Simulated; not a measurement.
# NaF11Zr2Pd, a composed functional: a self-consistent calculation at fixed positions

Program: an electronic-structure code (development build), plane waves with its own PAW datasets. The cell is strained, with displaced atoms. It was generated, and needn't be a real material.

## Input

Lengths are in Å, energies in eV and positions fractional. Keys for the starting density, mixing and convergence are left out.

```yaml
crystal:
  lattice:
    - [5.844454, -1.978041, 5.028996]
    - [-0.80157, 5.811148, 0.030293]
    - [-2.232178, -1.99602, 5.040972]
  atoms:
    - { symbol: Na, position: [0.01772, 0.009585, 0.005035] }
    - { symbol: F, position: [0.364099, 0.752223, 0.289632] }
    - { symbol: F, position: [0.652672, 0.241267, 0.723663] }
    - { symbol: F, position: [0.502863, 0.511386, 0.515031] }
    - { symbol: F, position: [0.714983, 0.200784, 0.245586] }
    - { symbol: F, position: [0.286943, 0.808675, 0.82599] }
    - { symbol: Zr, position: [0.223233, 0.497471, 0.53762] }
    - { symbol: Zr, position: [0.791533, 0.509195, 0.462411] }
    - { symbol: Pd, position: [0.496132, 0.018602, 0.005788] }
    - { symbol: F, position: [0.004462, 0.370844, 0.360485] }
    - { symbol: F, position: [0.978419, 0.66349, 0.673981] }
    - { symbol: F, position: [0.269219, 0.208686, 0.225838] }
    - { symbol: F, position: [0.694171, 0.785102, 0.790888] }
    - { symbol: F, position: [0.122146, 0.271767, 0.756205] }
    - { symbol: F, position: [0.901187, 0.737411, 0.23285] }
kpoints:
  mp_grid: { grid: [3, 4, 4], shift: [0.5, 0.5, 0.0] }
magnetization:
  spin_polarized: false
scf:
  occupations: { method: fermi_dirac, width: 0.0587 }
  lower_state_search: "off"
hamiltonian:
  pseudopotentials: { kind: paw }
  xc: { exchange: b88, correlation: pbe }
basis:
  ecutwfc: 420
```

## Result

- Free energy: -25797.0248 eV per cell, -1719.8017 eV per atom (its zero depends on the PAW datasets)
- Energy extrapolated to zero smearing: -25796.9557 eV per cell
- Valence electrons: 128
- k-points at the start of the run: 24
- Spin: not polarised

Electrons near each atom are the smooth valence density's integral over a sphere (radii in Å: Na 1.40, F 0.96, Zr 1.40, Pd 1.40). The spheres may overlap, only waves up to 11 Å⁻¹ are summed, and the values aren't ionic charges.

| Atom | Electrons |
|---|---|
| Na 1 | 8.35 |
| F 2 | 6.68 |
| F 3 | 6.68 |
| F 4 | 6.73 |
| F 5 | 6.74 |
| F 6 | 6.70 |
| Zr 7 | 10.19 |
| Zr 8 | 10.46 |
| Pd 9 | 16.76 |
| F 10 | 6.82 |
| F 11 | 6.76 |
| F 12 | 6.69 |
| F 13 | 6.67 |
| F 14 | 6.77 |
| F 15 | 6.75 |

Long-wave Fourier components of the smooth valence density, as its integral over the cell times exp(-iG·r), in electrons:

| h k l | d, Å | Re | Im |
|---|---|---|---|
| 1 0 0 | 7.179 | -1.44 | -1.26 |
| 0 1 0 | 5.417 | -2.70 | -0.48 |
| 0 0 1 | 5.403 | -3.84 | -0.09 |
| 1 0 1 | 5.048 | -9.62 | -4.28 |
| 1 -1 0 | 5.034 | -15.2 | -2.00 |
| 1 -1 1 | 4.623 | -7.21 | -1.95 |
| 0 1 -1 | 4.233 | 54.8 | 1.85 |
| 1 1 0 | 3.848 | -13.0 | -1.24 |
| 1 0 -1 | 3.833 | -9.16 | -1.73 |
| 2 -1 1 | 3.614 | 1.05 | 2.93 |
| 2 0 0 | 3.589 | 3.29 | -1.02 |
| 0 1 1 | 3.517 | 37.8 | -0.34 |
| 2 0 1 | 3.470 | 37.5 | -2.78 |
| 2 -1 0 | 3.458 | 36.5 | -5.69 |

This state isn't known to be the ground state.
